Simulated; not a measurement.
# Si4Nd2Ru2, r2SCAN: a self-consistent calculation at fixed positions

Program: an electronic-structure code (development build), plane waves with its own PAW datasets. The cell matches entry 2020236 of the Crystallography Open Database, at 0.998 times its volume per atom.

## Input

Lengths are in Å, energies in eV and positions fractional. Keys for the starting density, mixing and convergence are left out.

```yaml
crystal:
  lattice:
    - [4.45899146, 0.0, 0.0]
    - [0.0, 4.04237256, 0.0]
    - [-1.74478277, 0.0, 8.04951888]
  atoms:
    - { symbol: Si, position: [0.03642, 0.25, 0.09074] }
    - { symbol: Si, position: [0.96358, 0.75, 0.90926] }
    - { symbol: Si, position: [0.66571, 0.25, 0.49133] }
    - { symbol: Si, position: [0.33429, 0.75, 0.50867] }
    - { symbol: Nd, position: [0.41301, 0.25, 0.79904] }
    - { symbol: Nd, position: [0.58699, 0.75, 0.20096] }
    - { symbol: Ru, position: [0.11787, 0.25, 0.38695] }
    - { symbol: Ru, position: [0.88213, 0.75, 0.61305] }
kpoints:
  mp_grid: { grid: [4, 5, 3], shift: [0.0, 0.0, 0.5] }
magnetization:
  spin_polarized: false
scf:
  occupations: { method: fermi_dirac }
  lower_state_search: standard
hamiltonian:
  pseudopotentials: { kind: paw }
  xc: r2scan
basis:
  ecutwfc: 500
```

## Result

- Free energy: -29029.7300 eV per cell, -3628.7162 eV per atom (its zero depends on the PAW datasets)
- Energy extrapolated to zero smearing: -29029.3884 eV per cell
- Valence electrons: 76
- k-points at the start of the run: 31 (the crystal's symmetry wasn't imposed)
- Spin: not polarised

Electrons near each atom are the smooth valence density's integral over a sphere (radii in Å: Si 1.40, Nd 1.40, Ru 1.40). The spheres may overlap, only waves up to 11 Å⁻¹ are summed, and the values aren't ionic charges.

| Atom | Electrons |
|---|---|
| Si 1 | 3.51 |
| Si 2 | 3.51 |
| Si 3 | 4.07 |
| Si 4 | 4.07 |
| Nd 5 | 11.53 |
| Nd 6 | 11.53 |
| Ru 7 | 15.58 |
| Ru 8 | 15.58 |

Long-wave Fourier components of the smooth valence density, as its integral over the cell times exp(-iG·r), in electrons:

| h k l | d, Å | Re | Im |
|---|---|---|---|
| 0 0 1 | 8.050 | -16.1 | 0.00 |
| 1 0 0 | 4.358 | 4.49 | 0.00 |
| 1 0 -1 | 4.225 | -10.8 | 0.00 |
| 0 0 2 | 4.025 | -5.29 | 0.00 |
| 0 1 1 | 3.612 | -1.45 | 0.00 |
| 0 1 -1 | 3.612 | 1.46 | 0.00 |
| 1 0 1 | 3.532 | -14.4 | 0.00 |
| 1 0 -2 | 3.329 | -5.43 | 0.00 |
| 1 1 0 | 2.964 | -18.3 | 0.00 |
| 1 -1 0 | 2.964 | 18.2 | 0.00 |
| 1 1 -1 | 2.921 | 25.9 | 0.00 |
| 1 -1 -1 | 2.921 | -25.9 | 0.00 |
| 0 1 2 | 2.852 | 23.7 | 0.00 |
| 0 1 -2 | 2.852 | -23.7 | 0.00 |

This state isn't known to be the ground state.
